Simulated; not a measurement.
# Cr2O2Br, r2SCAN: a self-consistent calculation at fixed positions

Program: an electronic-structure code (development build), plane waves with its own PAW datasets. The cell is a crystal's, with a point defect. It was generated, and needn't be a real material.

## Input

Lengths are in Å, energies in eV and positions fractional. Keys for the starting density, mixing and convergence are left out.

```yaml
crystal:
  lattice:
    - [3.733457, 0.012879, -0.087815]
    - [0.010775, 3.282064, 0.025102]
    - [-0.190042, 0.06493, 8.177363]
  atoms:
    - { symbol: Cr, position: [0.287438, 0.269969, 0.113027] }
    - { symbol: Cr, position: [0.730143, 0.687739, 0.91233] }
    - { symbol: O, position: [0.264972, 0.757575, 0.981734] }
    - { symbol: O, position: [0.748992, 0.178847, 0.014774] }
    - { symbol: Br, position: [0.727803, 0.281082, 0.683892] }
kpoints:
  mp_grid: { grid: [5, 6, 3], shift: [0.0, 0.0, 0.0] }
magnetization:
  spin_polarized: false
scf:
  occupations: { method: gaussian, width: 0.0418 }
  lower_state_search: "off"
hamiltonian:
  pseudopotentials: { kind: paw }
  xc: r2scan
basis:
  ecutwfc: 500
```

## Result

- Free energy: -10692.5602 eV per cell, -2138.5120 eV per atom (its zero depends on the PAW datasets)
- Energy extrapolated to zero smearing: -10692.5564 eV per cell
- Valence electrons: 47
- k-points at the start of the run: 46
- Spin: not polarised

Electrons near each atom are the smooth valence density's integral over a sphere (radii in Å: Cr 1.40, O 0.95, Br 1.40). The spheres may overlap, only waves up to 11 Å⁻¹ are summed, and the values aren't ionic charges.

| Atom | Electrons |
|---|---|
| Cr 1 | 13.63 |
| Cr 2 | 14.52 |
| O 3 | 5.80 |
| O 4 | 5.85 |
| Br 5 | 6.19 |

Long-wave Fourier components of the smooth valence density, as its integral over the cell times exp(-iG·r), in electrons:

| h k l | d, Å | Re | Im |
|---|---|---|---|
| 0 0 1 | 8.170 | 29.9 | 4.21 |
| 0 0 2 | 4.085 | 13.8 | -4.06 |
| 1 0 0 | 3.730 | -4.80 | 4.07 |
| 1 0 -1 | 3.455 | 10.7 | -0.69 |
| 1 0 1 | 3.335 | -16.6 | 0.09 |
| 0 1 0 | 3.282 | -3.46 | -3.53 |
| 0 1 1 | 3.062 | -10.4 | 0.11 |
| 0 1 -1 | 3.029 | 7.29 | 3.62 |
| 1 0 -2 | 2.821 | 11.9 | -0.28 |
| 0 0 3 | 2.723 | 4.92 | 0.59 |
| 1 0 2 | 2.692 | -13.6 | 2.21 |
| 0 1 2 | 2.578 | -17.6 | 2.12 |
| 0 1 -2 | 2.539 | 18.5 | 5.68 |
| 1 1 0 | 2.473 | -5.59 | -0.05 |

This state isn't known to be the ground state.
